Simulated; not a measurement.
# Sr2InMnO6, r2SCAN: a self-consistent calculation at fixed positions

Program: an electronic-structure code (development build), plane waves with its own PAW datasets. The cell is a crystal's, with a point defect. It was generated, and needn't be a real material.

## Input

Lengths are in Å, energies in eV and positions fractional. Keys for the starting density, mixing and convergence are left out.

```yaml
crystal:
  lattice:
    - [0.007097, 5.415962, 0.00387]
    - [5.431233, 0.007097, 6.0e-05]
    - [2.719121, 2.708715, -3.944198]
  atoms:
    - { symbol: Sr, position: [0.257697, 0.771122, 0.476179] }
    - { symbol: Sr, position: [0.751763, 0.257356, 0.486408] }
    - { symbol: In, position: [0.003232, 0.004406, 0.996229] }
    - { symbol: Mn, position: [0.498779, 0.506173, 0.993692] }
    - { symbol: O, position: [0.767893, 0.773271, 0.46201] }
    - { symbol: O, position: [0.23079, 0.231996, 0.549377] }
    - { symbol: O, position: [0.262025, 0.265997, 0.949097] }
    - { symbol: O, position: [0.260245, 0.77621, 0.958099] }
    - { symbol: O, position: [0.776302, 0.772813, 0.961291] }
    - { symbol: O, position: [0.778958, 0.266052, 0.966801] }
kpoints:
  mp_grid: { grid: [4, 4, 5], shift: [0.0, 0.0, 0.0] }
magnetization:
  spin_polarized: false
scf:
  occupations: { method: fermi_dirac }
  lower_state_search: "off"
hamiltonian:
  pseudopotentials: { kind: paw }
  xc: r2scan
basis:
  ecutwfc: 500
```

## Result

- Free energy: -20036.9854 eV per cell, -2003.6985 eV per atom (its zero depends on the PAW datasets)
- Energy extrapolated to zero smearing: -20036.8418 eV per cell
- Valence electrons: 84
- k-points at the start of the run: 42
- Spin: not polarised

Electrons near each atom are the smooth valence density's integral over a sphere (radii in Å: Sr 1.40, In 1.40, Mn 1.40, O 0.95). The spheres may overlap, only waves up to 11 Å⁻¹ are summed, and the values aren't ionic charges.

| Atom | Electrons |
|---|---|
| Sr 1 | 8.06 |
| Sr 2 | 8.06 |
| In 3 | 14.02 |
| Mn 4 | 14.87 |
| O 5 | 5.79 |
| O 6 | 5.81 |
| O 7 | 5.80 |
| O 8 | 5.78 |
| O 9 | 5.76 |
| O 10 | 5.77 |

Long-wave Fourier components of the smooth valence density, as its integral over the cell times exp(-iG·r), in electrons:

| h k l | d, Å | Re | Im |
|---|---|---|---|
| 0 1 0 | 4.474 | 0.01 | 0.06 |
| 0 1 1 | 4.474 | -0.45 | -0.05 |
| 1 0 0 | 4.469 | -0.43 | -0.39 |
| 1 0 1 | 4.463 | 0.80 | -0.37 |
| 0 0 1 | 3.946 | 18.6 | 4.90 |
| 1 1 1 | 3.840 | 18.9 | -1.20 |
| 1 -1 0 | 3.830 | 18.9 | 0.02 |
| 1 1 0 | 2.753 | 16.5 | -1.59 |
| 1 1 2 | 2.751 | 17.0 | 1.24 |
| 1 -1 -1 | 2.750 | 16.5 | -1.41 |
| 1 -1 1 | 2.747 | 16.4 | 2.92 |
| 0 2 1 | 2.716 | 16.2 | -1.73 |
| 2 0 1 | 2.708 | 16.2 | 0.40 |
| 1 0 -1 | 2.368 | -4.92 | -0.26 |

This state isn't known to be the ground state.
